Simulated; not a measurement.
# NaF6P, RPBE: a self-consistent calculation at fixed positions

Program: an electronic-structure code (development build), plane waves with its own PAW datasets. The cell is strained, with displaced atoms. It was generated, and needn't be a real material.

## Input

Lengths are in Å, energies in eV and positions fractional. Keys for the starting density, mixing and convergence are left out.

```yaml
crystal:
  lattice:
    - [0.03393, 3.690581, 3.705979]
    - [3.638597, -0.039, 3.778909]
    - [3.666092, 3.791006, -0.066495]
  atoms:
    - { symbol: Na, position: [0.52014, 0.486503, 0.489954] }
    - { symbol: F, position: [0.805074, 0.207596, 0.180058] }
    - { symbol: F, position: [0.222046, 0.775436, 0.204874] }
    - { symbol: F, position: [0.215275, 0.802945, 0.795945] }
    - { symbol: F, position: [0.792788, 0.186525, 0.817107] }
    - { symbol: F, position: [0.185875, 0.199167, 0.805889] }
    - { symbol: F, position: [0.801355, 0.802129, 0.198056] }
    - { symbol: P, position: [0.003157, 0.990987, 0.007021] }
kpoints:
  mp_grid: { grid: [4, 4, 4], shift: [0.0, 0.5, 0.0] }
magnetization:
  spin_polarized: false
scf:
  occupations: { method: fermi_dirac, width: 0.0152 }
  lower_state_search: "off"
hamiltonian:
  pseudopotentials: { kind: paw }
  xc: rpbe
basis:
  ecutwfc: 420
```

## Result

- Free energy: -7111.5071 eV per cell, -888.9384 eV per atom (its zero depends on the PAW datasets)
- Energy extrapolated to zero smearing: -7111.5071 eV per cell
- Valence electrons: 56
- k-points at the start of the run: 32
- Spin: not polarised

Electrons near each atom are the smooth valence density's integral over a sphere (radii in Å: Na 1.40, F 0.96, P 1.39). The spheres may overlap, only waves up to 11 Å⁻¹ are summed, and the values aren't ionic charges.

| Atom | Electrons |
|---|---|
| Na 1 | 8.42 |
| F 2 | 7.08 |
| F 3 | 6.93 |
| F 4 | 7.04 |
| F 5 | 7.01 |
| F 6 | 7.02 |
| F 7 | 7.01 |
| P 8 | 16.19 |

Long-wave Fourier components of the smooth valence density, as its integral over the cell times exp(-iG·r), in electrons:

| h k l | d, Å | Re | Im |
|---|---|---|---|
| 0 0 1 | 4.371 | 8.12 | -0.56 |
| 0 1 0 | 4.327 | 6.27 | -0.24 |
| 1 1 1 | 4.272 | 7.65 | -0.16 |
| 1 0 0 | 4.219 | 5.77 | 0.70 |
| 1 1 0 | 3.774 | 24.1 | -0.84 |
| 1 0 1 | 3.758 | 23.3 | 1.06 |
| 0 1 1 | 3.635 | 23.5 | 1.08 |
| 0 1 -1 | 2.713 | 1.40 | -2.53 |
| 1 1 2 | 2.635 | 1.93 | 0.74 |
| 1 2 1 | 2.621 | 1.54 | 2.23 |
| 1 0 -1 | 2.615 | 1.50 | -0.22 |
| 2 1 1 | 2.615 | 0.87 | -1.65 |
| 1 -1 0 | 2.591 | 0.04 | 0.79 |
| 1 0 2 | 2.293 | -5.58 | 1.66 |

This state isn't known to be the ground state.
